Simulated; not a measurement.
# KAs2Li, a composed functional: a self-consistent calculation at fixed positions

Program: an electronic-structure code (development build), plane waves with its own PAW datasets. The cell is a known structure type with other elements put in, at an estimated volume, with no exact symmetry. It was generated, and needn't be a real material.

## Input

Lengths are in Å, energies in eV and positions fractional. Keys for the starting density, mixing and convergence are left out.

```yaml
crystal:
  lattice:
    - [-0.07301803, 3.34692397, 3.32479939]
    - [3.40575152, -0.06824984, 3.3200312]
    - [3.53176237, 3.46816761, -0.19426069]
  atoms:
    - { symbol: K, position: [0.448943, 0.480709, 0.525108] }
    - { symbol: As, position: [0.292807, 0.270114, 0.191976] }
    - { symbol: As, position: [0.703591, 0.765435, 0.78519] }
    - { symbol: Li, position: [0.953215, 0.980821, 0.98067] }
kpoints:
  mp_grid: { grid: [5, 5, 4], shift: [0.0, 0.5, 0.5] }
magnetization:
  spin_polarized: false
scf:
  occupations: { method: fermi_dirac, width: 0.0369 }
  lower_state_search: "off"
hamiltonian:
  pseudopotentials: { kind: paw }
  xc:
    exchange: { pbe: { weight: 1.0, kappa: 0.744, mu: 0.1961 } }
    correlation: { pbe: { weight: 1.0, beta: 0.0607 } }
basis:
  ecutwfc: 420
```

## Result

- Free energy: -11426.6486 eV per cell, -2856.6622 eV per atom (its zero depends on the PAW datasets)
- Energy extrapolated to zero smearing: -11426.6446 eV per cell
- Valence electrons: 42
- k-points at the start of the run: 50
- Spin: not polarised

Electrons near each atom are the smooth valence density's integral over a sphere (radii in Å: K 1.40, As 1.40, Li 1.40). The spheres may overlap, only waves up to 11 Å⁻¹ are summed, and the values aren't ionic charges.

| Atom | Electrons |
|---|---|
| K 1 | 8.08 |
| As 2 | 13.82 |
| As 3 | 13.82 |
| Li 4 | 2.68 |

Long-wave Fourier components of the smooth valence density, as its integral over the cell times exp(-iG·r), in electrons:

| h k l | d, Å | Re | Im |
|---|---|---|---|
| 0 0 1 | 4.160 | 2.70 | 1.78 |
| 1 0 0 | 3.968 | -10.3 | -1.39 |
| 0 1 0 | 3.965 | -4.40 | -0.45 |
| 1 1 1 | 3.857 | -4.01 | -0.61 |
| 0 1 1 | 3.501 | -13.5 | 1.13 |
| 1 0 1 | 3.438 | -14.3 | -0.08 |
| 1 1 0 | 3.412 | -13.8 | 5.30 |
| 1 0 -1 | 2.516 | 20.1 | 1.32 |
| 0 1 -1 | 2.490 | 22.0 | -1.91 |
| 1 1 2 | 2.469 | 21.9 | 2.23 |
| 1 -1 0 | 2.437 | 21.9 | 3.10 |
| 1 2 1 | 2.377 | 21.4 | 0.16 |
| 2 1 1 | 2.358 | 20.1 | 3.08 |
| 0 1 2 | 2.156 | -10.2 | 0.92 |

This state isn't known to be the ground state.
